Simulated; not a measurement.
# Te6Ta3, HSE06: a self-consistent calculation at fixed positions

Program: an electronic-structure code (development build), plane waves with its own PAW datasets. The cell is strained, with displaced atoms. It was generated, and needn't be a real material.

## Input

Lengths are in Å, energies in eV and positions fractional. Keys for the starting density, mixing and convergence are left out.

```yaml
crystal:
  lattice:
    - [-0.083333, 3.604648, -0.055522]
    - [3.077602, -1.975626, 6.701684]
    - [6.312429, -0.04707, -6.645855]
  atoms:
    - { symbol: Te, position: [0.005531, 0.986876, 0.701694] }
    - { symbol: Te, position: [0.005088, 0.99812, 0.306544] }
    - { symbol: Ta, position: [0.648369, 0.279278, 0.29283] }
    - { symbol: Ta, position: [0.417126, 0.732358, 0.698637] }
    - { symbol: Te, position: [0.303839, 0.603775, 0.375522] }
    - { symbol: Te, position: [0.732447, 0.405528, 0.644021] }
    - { symbol: Ta, position: [0.978004, 0.998816, 0.013429] }
    - { symbol: Te, position: [0.636438, 0.277257, 0.002882] }
    - { symbol: Te, position: [0.379909, 0.720502, 0.99313] }
kpoints:
  mp_grid: { grid: [3, 2, 1], shift: [0, 0, 0] }
magnetization:
  spin_polarized: false
scf:
  occupations: { method: fermi_dirac }
hamiltonian:
  pseudopotentials: { kind: paw }
  xc: hse06
basis:
  ecutwfc: 420
```

## Result

The hybrid ran on the mesh above. Its free energy and density were then corrected to a 5×3×2 mesh, by adding the change that a PBE run showed between the two meshes.

- Free energy: -71706.7645 eV per cell, -7967.4183 eV per atom (its zero depends on the PAW datasets)
- Valence electrons: 135
- k-points at the start of the run: 4
- Spin: not polarised

Electrons near each atom are the smooth valence density's integral over a sphere (radii in Å: Te 1.40, Ta 1.40). The spheres may overlap, only waves up to 11 Å⁻¹ are summed, and the values aren't ionic charges.

| Atom | Electrons |
|---|---|
| Te 1 | 14.40 |
| Te 2 | 14.27 |
| Ta 3 | 11.13 |
| Ta 4 | 11.32 |
| Te 5 | 14.22 |
| Te 6 | 14.13 |
| Ta 7 | 11.41 |
| Te 8 | 14.31 |
| Te 9 | 14.36 |

Long-wave Fourier components of the smooth valence density, as the integral over the cell of the density times exp(-iG·r), in electrons:

| h k l | d, Å | Re | Im |
|---|---|---|---|
| 0 0 1 | 8.495 | 5.23 | 0.62 |
| 0 1 0 | 6.790 | 8.09 | 2.16 |
| 0 1 -1 | 6.662 | 23.6 | -0.81 |
| 0 1 1 | 4.537 | 2.56 | -3.05 |
| 0 1 -2 | 4.425 | -4.89 | 1.96 |
| 0 0 2 | 4.247 | -3.79 | -0.44 |
| 0 2 -1 | 3.662 | -7.36 | 0.17 |
| 1 -1 0 | 3.529 | -0.16 | 2.25 |
| 1 0 0 | 3.434 | -1.78 | 3.98 |
| 0 2 0 | 3.395 | 1.03 | 2.42 |
| 1 -1 1 | 3.341 | -1.17 | 0.05 |
| 0 2 -2 | 3.331 | -35.5 | -3.98 |
| 1 0 -1 | 3.329 | -2.02 | 3.17 |
| 1 -1 -1 | 3.182 | -6.59 | 0.27 |

This state isn't known to be the ground state.
